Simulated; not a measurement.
# Li2Au2Sn2, HSE06: a self-consistent calculation at fixed positions

Program: an electronic-structure code (development build), plane waves with its own PAW datasets. The cell is strained, with displaced atoms. It was generated, and needn't be a real material.

## Input

Lengths are in Å, energies in eV and positions fractional. Keys for the starting density, mixing and convergence are left out.

```yaml
crystal:
  lattice:
    - [2.34397, 4.162921, 0.017738]
    - [-2.179304, 4.06785, 0.056739]
    - [-0.050409, 0.055577, 5.94817]
  atoms:
    - { symbol: Li, position: [0.933124, 0.04401, 0.000832] }
    - { symbol: Li, position: [0.036298, 0.949713, 0.517917] }
    - { symbol: Au, position: [0.339457, 0.326111, 0.236602] }
    - { symbol: Au, position: [0.674389, 0.658491, 0.749018] }
    - { symbol: Sn, position: [0.690455, 0.635019, 0.267734] }
    - { symbol: Sn, position: [0.270545, 0.406902, 0.748803] }
kpoints:
  mp_grid: { grid: [3, 3, 2], shift: [0, 0, 0] }
magnetization:
  spin_polarized: false
scf:
  occupations: { method: fermi_dirac }
hamiltonian:
  pseudopotentials: { kind: paw }
  xc: hse06
basis:
  ecutwfc: 420
```

## Result

The hybrid ran on the mesh above. Its free energy and density were then corrected to a 5×5×3 mesh, by adding the change that a PBE run showed between the two meshes.

- Free energy: -38772.4627 eV per cell, -6462.0771 eV per atom (its zero depends on the PAW datasets)
- Valence electrons: 72
- k-points at the start of the run: 10
- Spin: not polarised

Electrons near each atom are the smooth valence density's integral over a sphere (radii in Å: Li 1.40, Au 1.40, Sn 1.40). The spheres may overlap, only waves up to 11 Å⁻¹ are summed, and the values aren't ionic charges.

| Atom | Electrons |
|---|---|
| Li 1 | 2.71 |
| Li 2 | 2.77 |
| Au 3 | 17.99 |
| Au 4 | 18.05 |
| Sn 5 | 12.32 |
| Sn 6 | 12.41 |

Long-wave Fourier components of the smooth valence density, as its integral over the cell times exp(-iG·r), in electrons:

| h k l | d, Å | Re | Im |
|---|---|---|---|
| 0 0 1 | 5.947 | -0.09 | 0.41 |
| 1 1 0 | 4.112 | -19.4 | 0.54 |
| 1 0 0 | 4.032 | -15.2 | 0.41 |
| 0 1 0 | 3.894 | -24.8 | 1.33 |
| 1 1 1 | 3.413 | 6.33 | 2.37 |
| 1 1 -1 | 3.353 | -6.30 | 1.51 |
| 1 0 -1 | 3.347 | 4.86 | -3.82 |
| 1 0 1 | 3.327 | -5.38 | 2.67 |
| 0 1 1 | 3.294 | -10.2 | -5.32 |
| 0 1 -1 | 3.222 | 10.6 | -0.43 |
| 0 0 2 | 2.973 | -35.5 | -0.90 |
| 1 1 2 | 2.431 | 21.1 | 0.16 |
| 1 0 -2 | 2.401 | 17.9 | 0.36 |
| 0 1 2 | 2.391 | 19.6 | -1.24 |

This state isn't known to be the ground state.
